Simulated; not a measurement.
# Rh10Dy2, PBE: a self-consistent calculation at fixed positions

Program: an electronic-structure code (development build), plane waves with its own PAW datasets. The cell is disordered. It was generated, and needn't be a real material.

## Input

Lengths are in Å, energies in eV and positions fractional. Keys for the starting density, mixing and convergence are left out.

```yaml
crystal:
  lattice:
    - [5.268166, 0.474778, 1.610954]
    - [0.131251, 6.687599, 0.946421]
    - [-1.2851, -0.188765, 5.702504]
  atoms:
    - { symbol: Rh, position: [0.124194, 0.883035, 0.378533] }
    - { symbol: Rh, position: [0.471296, 0.176069, 0.909504] }
    - { symbol: Rh, position: [0.677265, 0.418738, 0.108794] }
    - { symbol: Rh, position: [0.242269, 0.568247, 0.17943] }
    - { symbol: Dy, position: [0.964352, 0.106757, 0.754201] }
    - { symbol: Dy, position: [0.534351, 0.751755, 0.634973] }
    - { symbol: Rh, position: [0.093526, 0.229026, 0.170078] }
    - { symbol: Rh, position: [0.69787, 0.994244, 0.247223] }
    - { symbol: Rh, position: [0.18649, 0.48814, 0.774347] }
    - { symbol: Rh, position: [0.384051, 0.203936, 0.488915] }
    - { symbol: Rh, position: [0.902945, 0.466176, 0.459576] }
    - { symbol: Rh, position: [0.869347, 0.732629, 0.976659] }
kpoints:
  mp_grid: { grid: [4, 3, 3], shift: [0.0, 0.5, 0.5] }
magnetization:
  spin_polarized: false
scf:
  occupations: { method: fermi_dirac }
  lower_state_search: "off"
hamiltonian:
  pseudopotentials: { kind: paw }
  xc: pbe
basis:
  ecutwfc: 420
```

## Result

- Free energy: -85230.0141 eV per cell, -7102.5012 eV per atom (its zero depends on the PAW datasets)
- Energy extrapolated to zero smearing: -85229.0718 eV per cell
- Valence electrons: 210
- k-points at the start of the run: 19
- Spin: not polarised

Electrons near each atom are the smooth valence density's integral over a sphere (radii in Å: Rh 1.40, Dy 1.40). The spheres may overlap, only waves up to 11 Å⁻¹ are summed, and the values aren't ionic charges.

| Atom | Electrons |
|---|---|
| Rh 1 | 16.27 |
| Rh 2 | 16.42 |
| Rh 3 | 16.34 |
| Rh 4 | 16.41 |
| Dy 5 | 18.07 |
| Dy 6 | 17.98 |
| Rh 7 | 16.55 |
| Rh 8 | 16.33 |
| Rh 9 | 16.37 |
| Rh 10 | 16.30 |
| Rh 11 | 16.35 |
| Rh 12 | 16.34 |

Long-wave Fourier components of the smooth valence density, as its integral over the cell times exp(-iG·r), in electrons:

| h k l | d, Å | Re | Im |
|---|---|---|---|
| 0 1 0 | 6.657 | -5.15 | -16.3 |
| 0 0 1 | 5.809 | 3.86 | -10.7 |
| 1 0 0 | 5.462 | 14.4 | -5.37 |
| 0 1 1 | 4.589 | -12.2 | -6.11 |
| 1 1 0 | 4.542 | -16.6 | 11.0 |
| 0 1 -1 | 4.192 | -7.55 | -9.13 |
| 1 0 1 | 4.101 | 5.09 | 4.36 |
| 1 -1 0 | 3.963 | 5.57 | 7.43 |
| 1 0 -1 | 3.868 | -0.02 | 19.0 |
| 1 1 1 | 3.787 | 7.46 | 16.1 |
| 1 1 -1 | 3.400 | -2.42 | 29.5 |
| 0 2 0 | 3.329 | -1.23 | -14.0 |
| 1 -1 -1 | 3.292 | 21.5 | -11.8 |
| 1 -1 1 | 3.256 | -4.81 | 8.04 |

This state isn't known to be the ground state.
